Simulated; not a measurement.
# Cs2Cu2Cl4, PBE: a self-consistent calculation at fixed positions

Program: an electronic-structure code (development build), plane waves with its own PAW datasets. The cell is a known structure type with other elements put in, then strained and with its atoms displaced. It was generated, and needn't be a real material.

## Input

Lengths are in Å, energies in eV and positions fractional. Keys for the starting density, mixing and convergence are left out.

```yaml
crystal:
  lattice:
    - [-0.09755, 4.126527, -0.044269]
    - [9.78423, -2.275341, -0.273401]
    - [0.176688, 0.05754, -5.787699]
  atoms:
    - { symbol: Cs, position: [0.589783, 0.169328, 0.745086] }
    - { symbol: Cs, position: [0.424539, 0.83507, 0.251649] }
    - { symbol: Cu, position: [0.207011, 0.405819, 0.249863] }
    - { symbol: Cu, position: [0.79729, 0.603683, 0.757489] }
    - { symbol: Cl, position: [0.925694, 0.859244, 0.743536] }
    - { symbol: Cl, position: [0.07073, 0.143197, 0.255074] }
    - { symbol: Cl, position: [0.238992, 0.439629, 0.748606] }
    - { symbol: Cl, position: [0.783836, 0.562155, 0.247893] }
kpoints:
  mp_grid: { grid: [5, 2, 3], shift: [0.5, 0.0, 0.5] }
magnetization:
  spin_polarized: false
scf:
  occupations: { method: fermi_dirac }
  lower_state_search: "off"
hamiltonian:
  pseudopotentials: { kind: paw }
  xc: pbe
basis:
  ecutwfc: 420
```

## Result

- Free energy: -28918.5030 eV per cell, -3614.8129 eV per atom (its zero depends on the PAW datasets)
- Energy extrapolated to zero smearing: -28918.5029 eV per cell
- Valence electrons: 84
- k-points at the start of the run: 16
- Spin: not polarised

Electrons near each atom are the smooth valence density's integral over a sphere (radii in Å: Cs 1.40, Cu 1.40, Cl 1.28). The spheres may overlap, only waves up to 11 Å⁻¹ are summed, and the values aren't ionic charges.

| Atom | Electrons |
|---|---|
| Cs 1 | 6.70 |
| Cs 2 | 6.70 |
| Cu 3 | 18.06 |
| Cu 4 | 18.07 |
| Cl 5 | 6.20 |
| Cl 6 | 6.19 |
| Cl 7 | 6.18 |
| Cl 8 | 6.19 |

Long-wave Fourier components of the smooth valence density, as its integral over the cell times exp(-iG·r), in electrons:

| h k l | d, Å | Re | Im |
|---|---|---|---|
| 0 1 0 | 9.714 | -26.0 | 0.78 |
| 0 0 1 | 5.779 | 0.16 | -0.03 |
| 0 1 1 | 5.106 | -15.4 | 1.10 |
| 0 2 0 | 4.857 | 10.6 | -0.55 |
| 0 1 -1 | 4.837 | 13.3 | 0.09 |
| 1 -1 0 | 4.071 | 13.8 | 0.45 |
| 1 0 0 | 3.995 | 11.0 | 0.24 |
| 0 2 1 | 3.836 | 22.5 | -2.55 |
| 0 2 -1 | 3.610 | -21.5 | 1.04 |
| 1 -2 0 | 3.553 | -28.4 | -0.82 |
| 1 1 0 | 3.407 | -26.4 | 1.38 |
| 1 -1 1 | 3.343 | 28.1 | 0.23 |
| 1 0 1 | 3.341 | -28.3 | 0.63 |
| 1 -1 -1 | 3.313 | -27.8 | -1.63 |

This state isn't known to be the ground state.
